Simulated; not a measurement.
# BaMg4Ge3, r2SCAN: a self-consistent calculation at fixed positions

Program: an electronic-structure code (development build), plane waves with its own PAW datasets. The cell is a known structure type with other elements put in, at an estimated volume. It was generated, and needn't be a real material.

## Input

Lengths are in Å, energies in eV and positions fractional. Keys for the starting density, mixing and convergence are left out.

```yaml
crystal:
  lattice:
    - [4.656457, 0.0, 0.0]
    - [0.0, 4.656457, 0.0]
    - [0.0, 0.0, 8.698986]
  atoms:
    - { symbol: Ba, position: [0.0, 0.0, 0.0] }
    - { symbol: Mg, position: [0.0, 0.5, 0.3176] }
    - { symbol: Mg, position: [0.5, 0.0, 0.3176] }
    - { symbol: Mg, position: [0.0, 0.5, 0.6824] }
    - { symbol: Mg, position: [0.5, 0.0, 0.6824] }
    - { symbol: Ge, position: [0.0, 0.0, 0.5] }
    - { symbol: Ge, position: [0.5, 0.5, 0.1427] }
    - { symbol: Ge, position: [0.5, 0.5, 0.8573] }
kpoints:
  mp_grid: { grid: [4, 4, 2], shift: [0.5, 0.5, 0.5] }
magnetization:
  spin_polarized: false
scf:
  occupations: { method: fermi_dirac, width: 0.0745 }
  lower_state_search: "off"
hamiltonian:
  pseudopotentials: { kind: paw }
  xc: r2scan
basis:
  ecutwfc: 500
```

## Result

- Free energy: -26582.7475 eV per cell, -3322.8434 eV per atom (its zero depends on the PAW datasets)
- Energy extrapolated to zero smearing: -26582.7467 eV per cell
- Valence electrons: 92
- k-points at the start of the run: 3
- Spin: not polarised

Electrons near each atom are the smooth valence density's integral over a sphere (radii in Å: Ba 1.40, Mg 1.40, Ge 1.40). The spheres may overlap, only waves up to 11 Å⁻¹ are summed, and the values aren't ionic charges.

| Atom | Electrons |
|---|---|
| Ba 1 | 7.40 |
| Mg 2 | 8.90 |
| Mg 3 | 8.90 |
| Mg 4 | 8.90 |
| Mg 5 | 8.90 |
| Ge 6 | 13.05 |
| Ge 7 | 13.06 |
| Ge 8 | 13.06 |

Long-wave Fourier components of the smooth valence density, as the integral over the cell of the density times exp(-iG·r), in electrons:

| h k l | d, Å | Re | Im |
|---|---|---|---|
| 0 0 1 | 8.699 | -3.61 | 0.00 |
| 0 1 0 | 4.657 | -5.77 | 0.00 |
| 1 0 0 | 4.657 | -5.77 | 0.00 |
| 0 0 2 | 4.349 | -9.56 | 0.00 |
| 0 1 1 | 4.105 | -20.2 | 0.00 |
| 0 1 -1 | 4.105 | -20.2 | 0.00 |
| 1 0 1 | 4.105 | -20.2 | 0.00 |
| 1 0 -1 | 4.105 | -20.2 | 0.00 |
| 1 1 0 | 3.293 | 5.20 | 0.00 |
| 1 -1 0 | 3.293 | 5.20 | 0.00 |
| 0 1 2 | 3.179 | 18.4 | 0.00 |
| 0 1 -2 | 3.179 | 18.4 | 0.00 |
| 1 0 2 | 3.179 | 18.4 | 0.00 |
| 1 0 -2 | 3.179 | 18.4 | 0.00 |

This state isn't known to be the ground state.
